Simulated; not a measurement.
# S2TlCo2, a composed functional: a self-consistent calculation at fixed positions

Program: an electronic-structure code (development build), plane waves with its own PAW datasets. The cell matches entry 1524706 of the Crystallography Open Database, at 1.026 times its volume per atom.

## Input

Lengths are in Å, energies in eV and positions fractional. Keys for the starting density, mixing and convergence are left out.

```yaml
crystal:
  lattice:
    - [-1.88625675, 1.88625675, 6.53256947]
    - [1.88625675, -1.88625675, 6.53256947]
    - [1.88625675, 1.88625675, -6.53256947]
  atoms:
    - { symbol: S, position: [0.3474, 0.3474, 0.0] }
    - { symbol: S, position: [0.6526, 0.6526, 0.0] }
    - { symbol: Tl, position: [0.0, 0.0, 0.0] }
    - { symbol: Co, position: [0.75, 0.25, 0.5] }
    - { symbol: Co, position: [0.25, 0.75, 0.5] }
kpoints:
  mp_grid: { grid: [5, 5, 7], shift: [0.0, 0.0, 0.0] }
magnetization:
  spin_polarized: false
scf:
  occupations: { method: fermi_dirac }
  lower_state_search: "off"
hamiltonian:
  pseudopotentials: { kind: paw }
  xc: { exchange: { pbe: 0.88, rpbe: 0.12 }, correlation: lda }
basis:
  ecutwfc: 420
```

## Result

- Free energy: -23693.4360 eV per cell, -4738.6872 eV per atom (its zero depends on the PAW datasets)
- Energy extrapolated to zero smearing: -23693.3164 eV per cell
- Valence electrons: 59
- k-points at the start of the run: 54
- Spin: not polarised

Electrons near each atom are the smooth valence density's integral over a sphere (radii in Å: S 1.32, Tl 1.40, Co 1.39). The spheres may overlap, only waves up to 11 Å⁻¹ are summed, and the values aren't ionic charges.

| Atom | Electrons |
|---|---|
| S 1 | 5.52 |
| S 2 | 5.52 |
| Tl 3 | 11.20 |
| Co 4 | 17.02 |
| Co 5 | 17.02 |

Long-wave Fourier components of the smooth valence density, as its integral over the cell times exp(-iG·r), in electrons:

| h k l | d, Å | Re | Im |
|---|---|---|---|
| 1 1 -1 | 6.533 | -24.0 | 0.00 |
| 0 1 0 | 3.624 | 4.26 | 0.00 |
| 1 0 -1 | 3.624 | 4.26 | 0.00 |
| 0 1 -1 | 3.624 | 4.26 | 0.00 |
| 1 0 0 | 3.624 | 4.26 | 0.00 |
| 2 2 -2 | 3.266 | 29.2 | 0.00 |
| 1 2 -1 | 2.851 | 11.2 | 0.00 |
| 1 2 -2 | 2.851 | 11.2 | 0.00 |
| 2 1 -1 | 2.851 | 11.2 | 0.00 |
| 2 1 -2 | 2.851 | 11.2 | 0.00 |
| 1 -1 0 | 2.668 | -13.4 | 0.00 |
| 0 0 1 | 2.668 | -13.4 | 0.00 |
| 0 2 -1 | 2.470 | 26.9 | 0.00 |
| 1 1 0 | 2.470 | 26.9 | 0.00 |

This state isn't known to be the ground state.
